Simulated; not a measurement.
# YbGe2Pd2, PBE: a self-consistent calculation at fixed positions

Program: an electronic-structure code (development build), plane waves with its own PAW datasets. The cell is disordered. It was generated, and needn't be a real material.

## Input

Lengths are in Å, energies in eV and positions fractional. Keys for the starting density, mixing and convergence are left out.

```yaml
crystal:
  lattice:
    - [3.817204, 0.466868, 0.596894]
    - [-1.131157, 5.485488, 0.489615]
    - [0.076966, -0.716412, 4.609825]
  atoms:
    - { symbol: Yb, position: [0.955241, 0.718712, 0.620449] }
    - { symbol: Ge, position: [0.055002, 0.214873, 0.549047] }
    - { symbol: Ge, position: [0.49201, 0.127505, 0.032131] }
    - { symbol: Pd, position: [0.522775, 0.712198, 0.165195] }
    - { symbol: Pd, position: [0.011913, 0.401465, 0.076296] }
kpoints:
  mp_grid: { grid: [5, 3, 4], shift: [0.5, 0.5, 0.5] }
magnetization:
  spin_polarized: false
scf:
  occupations: { method: fermi_dirac }
  lower_state_search: "off"
hamiltonian:
  pseudopotentials: { kind: paw }
  xc: pbe
basis:
  ecutwfc: 420
```

## Result

- Free energy: -36331.9187 eV per cell, -7266.3837 eV per atom (its zero depends on the PAW datasets)
- Energy extrapolated to zero smearing: -36331.8273 eV per cell
- Valence electrons: 88
- k-points at the start of the run: 30
- Spin: not polarised

Electrons near each atom are the smooth valence density's integral over a sphere (radii in Å: Yb 1.40, Ge 1.40, Pd 1.40). The spheres may overlap, only waves up to 11 Å⁻¹ are summed, and the values aren't ionic charges.

| Atom | Electrons |
|---|---|
| Yb 1 | 22.11 |
| Ge 2 | 12.88 |
| Ge 3 | 12.93 |
| Pd 4 | 17.43 |
| Pd 5 | 17.60 |

Long-wave Fourier components of the smooth valence density, as its integral over the cell times exp(-iG·r), in electrons:

| h k l | d, Å | Re | Im |
|---|---|---|---|
| 0 1 0 | 5.600 | -9.36 | 5.95 |
| 0 0 1 | 4.606 | 6.50 | -4.78 |
| 1 0 0 | 3.842 | 17.4 | 1.87 |
| 0 1 -1 | 3.663 | -0.62 | -15.3 |
| 0 1 1 | 3.460 | -6.40 | -6.23 |
| 1 -1 0 | 3.257 | -4.71 | 3.22 |
| 1 0 1 | 3.187 | -27.2 | 20.3 |
| 1 1 0 | 3.086 | -25.1 | -6.25 |
| 1 -1 1 | 2.881 | 2.07 | 12.9 |
| 0 2 0 | 2.800 | -29.3 | -13.8 |
| 1 0 -1 | 2.759 | -22.8 | -19.6 |
| 1 1 1 | 2.671 | -24.7 | -6.12 |
| 1 -1 -1 | 2.482 | -32.6 | 3.79 |
| 1 1 -1 | 2.469 | 8.55 | -4.32 |

This state isn't known to be the ground state.
